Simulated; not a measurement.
# Hg4La2, a composed functional: a self-consistent calculation at fixed positions

Program: an electronic-structure code (development build), plane waves with its own PAW datasets. The cell is disordered. It was generated, and needn't be a real material.

## Input

Lengths are in Å, energies in eV and positions fractional. Keys for the starting density, mixing and convergence are left out.

```yaml
crystal:
  lattice:
    - [5.957501, -0.178553, -0.760716]
    - [0.318199, 5.002024, 0.037558]
    - [-0.530122, -0.985552, 5.622969]
  atoms:
    - { symbol: Hg, position: [0.568886, 0.294465, 0.808321] }
    - { symbol: Hg, position: [0.873376, 0.854031, 0.860118] }
    - { symbol: Hg, position: [0.242304, 0.908236, 0.676818] }
    - { symbol: Hg, position: [0.068451, 0.408037, 0.670148] }
    - { symbol: La, position: [0.277446, 0.467744, 0.224802] }
    - { symbol: La, position: [0.716048, 0.976918, 0.341616] }
kpoints:
  mp_grid: { grid: [3, 4, 3], shift: [0.5, 0.5, 0.0] }
magnetization:
  spin_polarized: false
scf:
  occupations: { method: fermi_dirac }
  lower_state_search: "off"
hamiltonian:
  pseudopotentials: { kind: paw }
  xc: { exchange: { rpw86: 0.27, pbe: 0.73 }, correlation: pbe }
basis:
  ecutwfc: 420
```

## Result

- Free energy: -67871.6698 eV per cell, -11311.9450 eV per atom (its zero depends on the PAW datasets)
- Energy extrapolated to zero smearing: -67871.5776 eV per cell
- Valence electrons: 102
- k-points at the start of the run: 18
- Spin: not polarised

Electrons near each atom are the smooth valence density's integral over a sphere (radii in Å: Hg 1.40, La 1.40). The spheres may overlap, only waves up to 11 Å⁻¹ are summed, and the values aren't ionic charges.

| Atom | Electrons |
|---|---|
| Hg 1 | 18.68 |
| Hg 2 | 18.76 |
| Hg 3 | 18.78 |
| Hg 4 | 18.82 |
| La 5 | 8.22 |
| La 6 | 8.24 |

Long-wave Fourier components of the smooth valence density, as its integral over the cell times exp(-iG·r), in electrons:

| h k l | d, Å | Re | Im |
|---|---|---|---|
| 1 0 0 | 5.873 | 9.98 | -4.95 |
| 0 0 1 | 5.526 | -1.80 | 45.5 |
| 0 1 0 | 4.939 | 5.59 | -3.24 |
| 1 0 -1 | 4.522 | -8.91 | 4.73 |
| 0 1 -1 | 4.032 | -3.00 | -2.11 |
| 1 -1 0 | 3.787 | -1.29 | -5.97 |
| 1 1 0 | 3.773 | -0.40 | 22.2 |
| 1 0 1 | 3.662 | -0.68 | 23.8 |
| 1 1 -1 | 3.583 | 5.62 | 13.3 |
| 0 1 1 | 3.410 | 4.45 | 5.79 |
| 1 -1 -1 | 3.133 | -6.74 | -2.48 |
| 1 -1 1 | 3.115 | 34.9 | -12.6 |
| 2 0 0 | 2.937 | -3.60 | -7.84 |
| 2 0 -1 | 2.851 | -2.81 | 0.84 |

This state isn't known to be the ground state.
